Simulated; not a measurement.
# Nd2Ti2S2O5, a composed functional: a self-consistent calculation at fixed positions

Program: an electronic-structure code (development build), plane waves with its own PAW datasets. The cell matches entry 7110441 of the Crystallography Open Database, at 1.009 times its volume per atom.

## Input

Lengths are in Å, energies in eV and positions fractional. Keys for the starting density, mixing and convergence are left out.

```yaml
crystal:
  lattice:
    - [-1.93003138, 1.93003138, 11.56514518]
    - [1.93003138, -1.93003138, 11.56514518]
    - [1.93003138, 1.93003138, -11.56514518]
  atoms:
    - { symbol: Nd, position: [0.33419, 0.33419, 0.0] }
    - { symbol: Nd, position: [0.66581, 0.66581, 0.0] }
    - { symbol: Ti, position: [0.07759, 0.07759, 0.0] }
    - { symbol: Ti, position: [0.92241, 0.92241, 0.0] }
    - { symbol: S, position: [0.20314, 0.20314, 0.0] }
    - { symbol: S, position: [0.79686, 0.79686, 0.0] }
    - { symbol: O, position: [0.5969, 0.0969, 0.5] }
    - { symbol: O, position: [0.0969, 0.5969, 0.5] }
    - { symbol: O, position: [0.4031, 0.9031, 0.5] }
    - { symbol: O, position: [0.9031, 0.4031, 0.5] }
    - { symbol: O, position: [0.0, 0.0, 0.0] }
kpoints:
  mp_grid: { grid: [5, 5, 7], shift: [0.5, 0.5, 0.5] }
magnetization:
  spin_polarized: false
scf:
  occupations: { method: fermi_dirac, width: 0.1091 }
  lower_state_search: "off"
hamiltonian:
  pseudopotentials: { kind: paw }
  xc: { exchange: rpw86, correlation: lda }
basis:
  ecutwfc: 420
```

## Result

- Free energy: -24794.8402 eV per cell, -2254.0764 eV per atom (its zero depends on the PAW datasets)
- Energy extrapolated to zero smearing: -24794.3122 eV per cell
- Valence electrons: 94
- k-points at the start of the run: 54
- Spin: not polarised

Electrons near each atom are the smooth valence density's integral over a sphere (radii in Å: Nd 1.40, Ti 1.40, S 1.32, O 0.95). The spheres may overlap, only waves up to 11 Å⁻¹ are summed, and the values aren't ionic charges.

| Atom | Electrons |
|---|---|
| Nd 1 | 11.52 |
| Nd 2 | 11.52 |
| Ti 3 | 11.82 |
| Ti 4 | 11.82 |
| S 5 | 5.53 |
| S 6 | 5.53 |
| O 7 | 5.77 |
| O 8 | 5.77 |
| O 9 | 5.77 |
| O 10 | 5.77 |
| O 11 | 5.78 |

Long-wave Fourier components of the smooth valence density, as its integral over the cell times exp(-iG·r), in electrons:

| h k l | d, Å | Re | Im |
|---|---|---|---|
| 1 1 -1 | 11.565 | 4.57 | 0.00 |
| 2 2 -2 | 5.783 | -26.5 | 0.00 |
| 3 3 -3 | 3.855 | -10.7 | 0.00 |
| 0 1 0 | 3.807 | 13.5 | 0.00 |
| 0 1 -1 | 3.807 | 13.5 | 0.00 |
| 1 0 0 | 3.807 | 13.5 | 0.00 |
| 1 0 -1 | 3.807 | 13.5 | 0.00 |
| 1 2 -2 | 3.452 | 16.7 | 0.00 |
| 1 2 -1 | 3.452 | 16.7 | 0.00 |
| 2 1 -2 | 3.452 | 16.7 | 0.00 |
| 2 1 -1 | 3.452 | 16.7 | 0.00 |
| 2 3 -2 | 2.964 | -7.11 | 0.00 |
| 3 2 -2 | 2.964 | -7.11 | 0.00 |
| 2 3 -3 | 2.964 | -7.11 | 0.00 |

A later search on this cell and these settings reached a state 2.5 meV per atom lower, so the state above isn't the ground state.
